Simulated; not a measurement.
# Ru8Zr8, a composed functional: a self-consistent calculation at fixed positions

Program: an electronic-structure code (development build), plane waves with its own PAW datasets. The cell is a slab in vacuum. It was generated, and needn't be a real material.

## Input

Lengths are in Å, energies in eV and positions fractional. Keys for the starting density, mixing and convergence are left out.

```yaml
crystal:
  lattice:
    - [4.547846, 0.0, 0.0]
    - [-0.005642, 3.217189, 0.0]
    - [0.0, 0.0, 29.526802]
  atoms:
    - { symbol: Ru, position: [0.738328, 0.014789, 0.037848] }
    - { symbol: Ru, position: [0.247368, 0.031354, 0.114478] }
    - { symbol: Ru, position: [0.749529, 0.028897, 0.191472] }
    - { symbol: Ru, position: [0.247734, 0.039915, 0.26602] }
    - { symbol: Ru, position: [0.733998, 0.047586, 0.344052] }
    - { symbol: Ru, position: [0.225281, 0.05543, 0.419735] }
    - { symbol: Ru, position: [0.723148, 0.046316, 0.498492] }
    - { symbol: Ru, position: [0.234316, 0.083279, 0.573789] }
    - { symbol: Zr, position: [0.25595, 0.506212, 0.037721] }
    - { symbol: Zr, position: [0.760256, 0.516053, 0.11571] }
    - { symbol: Zr, position: [0.246687, 0.52203, 0.190945] }
    - { symbol: Zr, position: [0.742434, 0.536843, 0.268638] }
    - { symbol: Zr, position: [0.236706, 0.551621, 0.343688] }
    - { symbol: Zr, position: [0.747615, 0.574301, 0.419447] }
    - { symbol: Zr, position: [0.241395, 0.56653, 0.498067] }
    - { symbol: Zr, position: [0.736897, 0.600191, 0.574391] }
kpoints:
  mp_grid: { grid: [4, 6, 1], shift: [0.5, 0.0, 0.0] }
magnetization:
  spin_polarized: false
scf:
  occupations: { method: fermi_dirac }
  lower_state_search: "off"
hamiltonian:
  pseudopotentials: { kind: paw }
  xc: { exchange: pbe, correlation: pbe }
basis:
  ecutwfc: 420
```

## Result

- Free energy: -80506.1385 eV per cell, -5031.6337 eV per atom (its zero depends on the PAW datasets)
- Energy extrapolated to zero smearing: -80505.9817 eV per cell
- Valence electrons: 224
- k-points at the start of the run: 12
- Spin: not polarised

Electrons near each atom are the smooth valence density's integral over a sphere (radii in Å: Ru 1.40, Zr 1.40). The spheres may overlap, only waves up to 11 Å⁻¹ are summed, and the values aren't ionic charges.

| Atom | Electrons |
|---|---|
| Ru 1 | 15.13 |
| Ru 2 | 15.33 |
| Ru 3 | 15.34 |
| Ru 4 | 15.34 |
| Ru 5 | 15.36 |
| Ru 6 | 15.33 |
| Ru 7 | 15.32 |
| Ru 8 | 15.16 |
| Zr 9 | 10.13 |
| Zr 10 | 10.30 |
| Zr 11 | 10.33 |
| Zr 12 | 10.31 |
| Zr 13 | 10.31 |
| Zr 14 | 10.31 |
| Zr 15 | 10.29 |
| Zr 16 | 10.15 |

Long-wave Fourier components of the smooth valence density, as its integral over the cell times exp(-iG·r), in electrons:

| h k l | d, Å | Re | Im |
|---|---|---|---|
| 0 0 1 | 29.527 | -37.5 | -103 |
| 0 0 2 | 14.763 | 28.5 | -25.0 |
| 0 0 3 | 9.842 | -16.7 | -8.68 |
| 0 0 4 | 7.382 | 4.64 | -30.2 |
| 0 0 5 | 5.905 | 5.68 | 0.46 |
| 0 0 6 | 4.921 | -9.73 | -18.2 |
| 1 0 0 | 4.548 | -0.42 | -0.07 |
| 1 0 1 | 4.495 | 0.73 | 3.50 |
| 1 0 -1 | 4.495 | -2.13 | 4.05 |
| 1 0 2 | 4.346 | -3.82 | 2.12 |
| 1 0 -2 | 4.346 | 1.73 | 1.68 |
| 0 0 7 | 4.218 | 9.71 | -10.6 |
| 1 0 3 | 4.128 | 1.70 | 0.89 |
| 1 0 -3 | 4.128 | -3.01 | 2.93 |

This state isn't known to be the ground state.
